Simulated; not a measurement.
# As2Li2O6, r2SCAN: a self-consistent calculation at fixed positions

Program: an electronic-structure code (development build), plane waves with its own PAW datasets. The cell is strained, with displaced atoms. It was generated, and needn't be a real material.

## Input

Lengths are in Å, energies in eV and positions fractional. Keys for the starting density, mixing and convergence are left out.

```yaml
crystal:
  lattice:
    - [2.357202, 4.068012, -0.01746]
    - [-2.334095, 4.054671, -0.009704]
    - [-0.015343, -2.723012, 4.629974]
  atoms:
    - { symbol: As, position: [0.323872, 0.341542, 0.004771] }
    - { symbol: As, position: [0.674592, 0.650665, 0.983327] }
    - { symbol: Li, position: [0.122029, 0.13149, 0.407895] }
    - { symbol: Li, position: [0.878387, 0.852733, 0.573127] }
    - { symbol: O, position: [0.277836, 0.561666, 0.788853] }
    - { symbol: O, position: [0.920677, 0.296777, 0.766711] }
    - { symbol: O, position: [0.530858, 0.947908, 0.766009] }
    - { symbol: O, position: [0.721172, 0.420432, 0.217216] }
    - { symbol: O, position: [0.080519, 0.69319, 0.210737] }
    - { symbol: O, position: [0.444644, 0.070366, 0.210117] }
kpoints:
  mp_grid: { grid: [5, 5, 4], shift: [0.0, 0.0, 0.0] }
magnetization:
  spin_polarized: false
scf:
  occupations: { method: fermi_dirac }
  lower_state_search: "off"
hamiltonian:
  pseudopotentials: { kind: paw }
  xc: r2scan
basis:
  ecutwfc: 500
```

## Result

- Free energy: -13551.6633 eV per cell, -1355.1663 eV per atom (its zero depends on the PAW datasets)
- Energy extrapolated to zero smearing: -13551.6633 eV per cell
- Valence electrons: 72
- k-points at the start of the run: 51
- Spin: not polarised

Electrons near each atom are the smooth valence density's integral over a sphere (radii in Å: As 1.40, Li 1.40, O 0.95). The spheres may overlap, only waves up to 11 Å⁻¹ are summed, and the values aren't ionic charges.

| Atom | Electrons |
|---|---|
| As 1 | 17.30 |
| As 2 | 16.39 |
| Li 3 | 3.76 |
| Li 4 | 3.52 |
| O 5 | 5.92 |
| O 6 | 5.94 |
| O 7 | 5.86 |
| O 8 | 5.86 |
| O 9 | 5.98 |
| O 10 | 5.89 |

Long-wave Fourier components of the smooth valence density, as the integral over the cell of the density times exp(-iG·r), in electrons:

| h k l | d, Å | Re | Im |
|---|---|---|---|
| 0 0 1 | 4.621 | 26.2 | 0.90 |
| 1 1 -1 | 3.904 | -12.8 | 1.40 |
| 1 0 0 | 3.901 | -9.75 | -0.84 |
| 0 1 0 | 3.889 | -12.9 | -1.36 |
| 1 0 -1 | 3.521 | -12.2 | -0.33 |
| 0 1 -1 | 3.499 | -13.8 | -0.01 |
| 1 1 0 | 3.494 | -12.8 | -0.13 |
| 1 1 -2 | 2.645 | -12.0 | 0.08 |
| 0 1 1 | 2.633 | -13.9 | -0.53 |
| 1 0 1 | 2.631 | -11.1 | -1.43 |
| 2 1 -1 | 2.351 | 10.9 | -0.19 |
| 1 -1 0 | 2.346 | 6.30 | -0.99 |
| 1 2 -1 | 2.339 | 10.0 | 0.25 |
| 0 0 2 | 2.310 | -2.24 | -0.32 |

This state isn't known to be the ground state.
